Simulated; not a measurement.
# Os2CaS2, LDA with spin-orbit coupling: a self-consistent calculation at fixed positions

Program: an electronic-structure code (development build), plane waves with its own PAW datasets. The cell is a known structure type with other elements put in, at an estimated volume. It was generated, and needn't be a real material.

## Input

Lengths are in Å, energies in eV and positions fractional. Keys for the starting density, mixing and convergence are left out.

```yaml
crystal:
  lattice:
    - [1.992842, 3.451704, 0.0]
    - [-1.992842, 3.451704, 0.0]
    - [0.0, 0.0, 6.598635]
  atoms:
    - { symbol: Os, position: [0.3333, 0.3334, 0.37649], spin: 2, spin_axis: [0.0, 0.0, 1.0] }
    - { symbol: Os, position: [0.6667, 0.6666, 0.62351], spin: 2, spin_axis: [0.0, 0.0, 1.0] }
    - { symbol: Ca, position: [0.0, 0.0, 0.0] }
    - { symbol: S, position: [0.3333, 0.3334, 0.7463] }
    - { symbol: S, position: [0.6667, 0.6666, 0.2537] }
kpoints:
  mp_grid: { grid: [5, 5, 3], shift: [0.0, 0.0, 0.5] }
magnetization:
  noncollinear: true
  spin_orbit: true
scf:
  occupations: { method: fermi_dirac }
hamiltonian:
  pseudopotentials: { kind: paw_fr }
  xc: lda
basis:
  ecutwfc: 420
```

## Result

- Free energy: -25805.7431 eV per cell, -5161.1486 eV per atom (its zero depends on the PAW datasets)
- Energy extrapolated to zero smearing: -25805.6722 eV per cell
- Valence electrons: 54
- k-points at the start of the run: 24
- Spin: spinor wavefunctions, with every site's spin moment under 0.01 μB

Electrons near each atom are the smooth valence density's integral over a sphere (radii in Å: Os 1.40, Ca 1.40, S 1.32). The spheres may overlap, only waves up to 11 Å⁻¹ are summed, and the values aren't ionic charges.

| Atom | Electrons |
|---|---|
| Os 1 | 14.90 |
| Os 2 | 14.90 |
| Ca 3 | 8.58 |
| S 4 | 5.62 |
| S 5 | 5.62 |

Long-wave Fourier components of the smooth valence density, as its integral over the cell times exp(-iG·r), in electrons:

| h k l | d, Å | Re | Im |
|---|---|---|---|
| 0 0 1 | 6.599 | -11.8 | 0.00 |
| 1 0 0 | 3.452 | -7.18 | 0.00 |
| 1 1 0 | 3.452 | -7.18 | 0.00 |
| 0 1 0 | 3.452 | -7.20 | 0.00 |
| 0 0 2 | 3.299 | 0.52 | 0.00 |
| 1 0 1 | 3.058 | 5.60 | 0.00 |
| 1 0 -1 | 3.058 | 19.0 | 0.00 |
| 1 1 1 | 3.058 | 19.0 | 0.00 |
| 1 1 -1 | 3.058 | 5.60 | 0.00 |
| 0 1 1 | 3.058 | 5.61 | 0.00 |
| 0 1 -1 | 3.058 | 19.0 | 0.00 |
| 1 0 2 | 2.385 | 17.6 | 0.00 |
| 1 0 -2 | 2.385 | -5.85 | 0.00 |
| 1 1 2 | 2.385 | -5.85 | 0.00 |

This state isn't known to be the ground state.
